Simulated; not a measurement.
# F11Hf2VSr, r2SCAN: a self-consistent calculation at fixed positions

Program: an electronic-structure code (development build), plane waves with its own PAW datasets. The cell is a known structure type with other elements put in, at an estimated volume. It was generated, and needn't be a real material.

## Input

Lengths are in Å, energies in eV and positions fractional. Keys for the starting density, mixing and convergence are left out.

```yaml
crystal:
  lattice:
    - [4.640652, 3.444939, 0.0]
    - [4.640652, -3.444939, 0.0]
    - [3.469271, 0.0, -7.081661]
  atoms:
    - { symbol: F, position: [0.26589, 0.26589, 0.89111] }
    - { symbol: F, position: [0.73411, 0.73411, 0.10889] }
    - { symbol: Hf, position: [0.50282, 0.50282, 0.7662] }
    - { symbol: Hf, position: [0.49718, 0.49718, 0.2338] }
    - { symbol: V, position: [0.0, 0.0, 0.5] }
    - { symbol: F, position: [0.5, 0.5, 0.5] }
    - { symbol: F, position: [0.22143, 0.80249, 0.69197] }
    - { symbol: F, position: [0.19751, 0.77857, 0.30803] }
    - { symbol: F, position: [0.77857, 0.19751, 0.30803] }
    - { symbol: F, position: [0.80249, 0.22143, 0.69197] }
    - { symbol: F, position: [0.33117, 0.66883, 0.0] }
    - { symbol: F, position: [0.66883, 0.33117, 0.0] }
    - { symbol: Sr, position: [0.0, 0.0, 0.0] }
    - { symbol: F, position: [0.25288, 0.25288, 0.35132] }
    - { symbol: F, position: [0.74712, 0.74712, 0.64868] }
kpoints:
  mp_grid: { grid: [4, 4, 3], shift: [0.0, 0.0, 0.5] }
magnetization:
  spin_polarized: false
scf:
  occupations: { method: gaussian, width: 0.0431 }
  lower_state_search: "off"
hamiltonian:
  pseudopotentials: { kind: paw }
  xc: r2scan
basis:
  ecutwfc: 500
```

## Result

- Free energy: -46866.7317 eV per cell, -3124.4488 eV per atom (its zero depends on the PAW datasets)
- Energy extrapolated to zero smearing: -46866.7191 eV per cell
- Valence electrons: 152
- k-points at the start of the run: 17
- Spin: not polarised

Electrons near each atom are the smooth valence density's integral over a sphere (radii in Å: F 0.96, Hf 1.40, V 1.40, Sr 1.40). The spheres may overlap, only waves up to 11 Å⁻¹ are summed, and the values aren't ionic charges.

| Atom | Electrons |
|---|---|
| F 1 | 6.81 |
| F 2 | 6.81 |
| Hf 3 | 24.28 |
| Hf 4 | 24.28 |
| V 5 | 12.09 |
| F 6 | 6.79 |
| F 7 | 6.77 |
| F 8 | 6.77 |
| F 9 | 6.77 |
| F 10 | 6.77 |
| F 11 | 6.82 |
| F 12 | 6.82 |
| Sr 13 | 8.16 |
| F 14 | 6.76 |
| F 15 | 6.76 |

Long-wave Fourier components of the smooth valence density, as its integral over the cell times exp(-iG·r), in electrons:

| h k l | d, Å | Re | Im |
|---|---|---|---|
| 0 0 1 | 7.082 | 0.77 | 0.00 |
| 0 1 0 | 5.310 | -33.8 | 0.00 |
| 1 0 0 | 5.310 | -33.8 | 0.00 |
| 0 1 1 | 4.969 | -13.7 | 0.00 |
| 1 0 1 | 4.969 | -13.7 | 0.00 |
| 1 1 1 | 4.578 | -0.33 | 0.00 |
| 1 1 0 | 4.167 | 75.6 | 0.00 |
| 0 1 -1 | 3.771 | -8.09 | 0.00 |
| 1 0 -1 | 3.771 | -8.09 | 0.00 |
| 1 1 2 | 3.587 | -25.9 | 0.00 |
| 0 0 2 | 3.541 | -23.4 | 0.00 |
| 1 -1 0 | 3.445 | 54.6 | 0.00 |
| 0 1 2 | 3.422 | 57.1 | 0.00 |
| 1 0 2 | 3.422 | 57.1 | 0.00 |

This state isn't known to be the ground state.
